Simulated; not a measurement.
# Tm4In4, PBE: a self-consistent calculation at fixed positions

Program: an electronic-structure code (development build), plane waves with its own PAW datasets. The cell is strained, with displaced atoms. It was generated, and needn't be a real material.

## Input

Lengths are in Å, energies in eV and positions fractional. Keys for the starting density, mixing and convergence are left out.

```yaml
crystal:
  lattice:
    - [3.70167, 3.778677, -3.86488]
    - [-3.779096, 3.744978, 3.753755]
    - [3.801652, -0.094275, 3.870587]
  atoms:
    - { symbol: Tm, position: [0.255655, 0.242167, 0.499], spin: 2.0 }
    - { symbol: Tm, position: [0.748749, 0.762692, 0.486366], spin: -2.0 }
    - { symbol: Tm, position: [0.510094, 0.02358, 0.992427], spin: 2.0 }
    - { symbol: Tm, position: [0.989187, 0.503536, 0.009202], spin: -2.0 }
    - { symbol: In, position: [0.995013, 2.1e-05, 0.016473] }
    - { symbol: In, position: [0.492718, 0.495929, 0.999389] }
    - { symbol: In, position: [0.76212, 0.260439, 0.486904] }
    - { symbol: In, position: [0.249611, 0.738669, 0.495586] }
kpoints:
  mp_grid: { grid: [3, 3, 4], shift: [0.5, 0.5, 0.0] }
magnetization:
  spin_polarized: true
scf:
  occupations: { method: gaussian, width: 0.0583 }
hamiltonian:
  pseudopotentials: { kind: paw }
  xc: pbe
basis:
  ecutwfc: 420
```

## Result

- Free energy: -74041.3384 eV per cell, -9255.1673 eV per atom (its zero depends on the PAW datasets)
- Energy extrapolated to zero smearing: -74041.3185 eV per cell
- Valence electrons: 144
- k-points at the start of the run: 19
- Spin: collinear
- Total spin moment of the cell: about -2.5 μB

Electrons near each atom are the smooth valence density's integral over a sphere (radii in Å: Tm 1.40, In 1.40). The spheres may overlap, only waves up to 11 Å⁻¹ are summed, and the values aren't ionic charges. The spin moments are the program's own, from other spheres that don't overlap.

| Atom | Electrons | Spin moment, μB |
|---|---|---|
| Tm 1 | 20.84 | -1.25 |
| Tm 2 | 20.84 | -1.24 |
| Tm 3 | 20.84 | 1.24 |
| Tm 4 | 20.84 | -1.26 |
| In 5 | 11.51 | 0.00 |
| In 6 | 11.50 | 0.00 |
| In 7 | 11.52 | 0.00 |
| In 8 | 11.49 | 0.00 |

Long-wave Fourier components of the smooth valence density, as its integral over the cell times exp(-iG·r), in electrons:

| h k l | d, Å | Re | Im |
|---|---|---|---|
| 1 0 0 | 6.165 | -0.01 | 2.52 |
| 0 1 0 | 6.131 | 0.90 | -2.92 |
| 0 0 1 | 5.422 | 0.00 | -4.30 |
| 1 -1 0 | 5.338 | 0.02 | -2.02 |
| 1 0 -1 | 4.153 | -2.04 | 5.40 |
| 0 1 -1 | 4.099 | -2.38 | -3.31 |
| 0 1 1 | 4.025 | -0.20 | -1.61 |
| 1 0 1 | 3.995 | 1.99 | -0.60 |
| 1 -1 -1 | 3.838 | -34.5 | -2.06 |
| 1 -1 1 | 3.770 | -34.0 | -4.73 |
| 1 1 0 | 3.760 | -34.1 | 4.25 |
| 2 -1 0 | 3.224 | -3.48 | -2.21 |
| 1 -2 0 | 3.209 | 6.79 | -1.64 |
| 1 1 -1 | 3.142 | 0.54 | 3.01 |

A later search on this cell and these settings reached a state 2.6 meV per atom lower, so the state above isn't the ground state. An open f shell has many self-consistent states, and a run often ends in a higher one.
